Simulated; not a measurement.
# Y2Fe4As4, a composed functional: a self-consistent calculation at fixed positions

Program: an electronic-structure code (development build), plane waves with its own PAW datasets. The cell is disordered. It was generated, and needn't be a real material.

## Input

Lengths are in Å, energies in eV and positions fractional. Keys for the starting density, mixing and convergence are left out.

```yaml
crystal:
  lattice:
    - [4.888247, -0.348274, 0.128076]
    - [-0.206039, 5.693207, 0.690769]
    - [0.022584, 0.026168, 6.632058]
  atoms:
    - { symbol: "Y", position: [0.357792, 0.540453, 0.456059] }
    - { symbol: "Y", position: [0.89707, 0.634975, 0.11642] }
    - { symbol: Fe, position: [0.409104, 0.037573, 0.554612] }
    - { symbol: Fe, position: [0.844715, 0.07393, 0.290855] }
    - { symbol: Fe, position: [0.916351, 0.885499, 0.682032] }
    - { symbol: Fe, position: [0.4227, 0.773735, 0.893887] }
    - { symbol: As, position: [0.833063, 0.304783, 0.586405] }
    - { symbol: As, position: [0.333167, 0.971441, 0.197292] }
    - { symbol: As, position: [0.06329, 0.237865, 0.91166] }
    - { symbol: As, position: [0.545877, 0.369143, 0.869914] }
kpoints:
  mp_grid: { grid: [4, 3, 3], shift: [0.5, 0.0, 0.5] }
magnetization:
  spin_polarized: false
scf:
  occupations: { method: fermi_dirac, width: 0.0103 }
  lower_state_search: "off"
hamiltonian:
  pseudopotentials: { kind: paw }
  xc: { exchange: r2scan, correlation: pbe }
basis:
  ecutwfc: 500
```

## Result

- Free energy: -45108.8787 eV per cell, -4510.8879 eV per atom (its zero depends on the PAW datasets)
- Energy extrapolated to zero smearing: -45108.8772 eV per cell
- Valence electrons: 146
- k-points at the start of the run: 18
- Spin: not polarised

Electrons near each atom are the smooth valence density's integral over a sphere (radii in Å: Y 1.40, Fe 1.40, As 1.40). The spheres may overlap, only waves up to 11 Å⁻¹ are summed, and the values aren't ionic charges.

| Atom | Electrons |
|---|---|
| Y 1 | 8.89 |
| Y 2 | 8.95 |
| Fe 3 | 15.64 |
| Fe 4 | 15.51 |
| Fe 5 | 15.39 |
| Fe 6 | 15.55 |
| As 7 | 14.46 |
| As 8 | 14.29 |
| As 9 | 14.19 |
| As 10 | 14.34 |

Long-wave Fourier components of the smooth valence density, as its integral over the cell times exp(-iG·r), in electrons:

| h k l | d, Å | Re | Im |
|---|---|---|---|
| 0 0 1 | 6.575 | -0.50 | 16.0 |
| 0 1 0 | 5.661 | 26.6 | -10.2 |
| 1 0 0 | 4.872 | -3.30 | 1.81 |
| 0 1 1 | 4.590 | -8.50 | -2.85 |
| 0 1 -1 | 4.042 | -15.7 | 18.1 |
| 1 0 1 | 3.997 | -5.39 | -13.1 |
| 1 -1 0 | 3.906 | -8.58 | 4.01 |
| 1 0 -1 | 3.837 | 0.31 | -4.83 |
| 1 1 0 | 3.511 | 15.7 | -16.7 |
| 1 -1 -1 | 3.441 | 7.27 | -7.57 |
| 0 0 2 | 3.287 | 0.07 | 2.38 |
| 1 -1 1 | 3.281 | 9.92 | 10.5 |
| 1 1 1 | 3.249 | -1.19 | -8.55 |
| 0 1 2 | 3.015 | -11.3 | -23.5 |

This state isn't known to be the ground state.
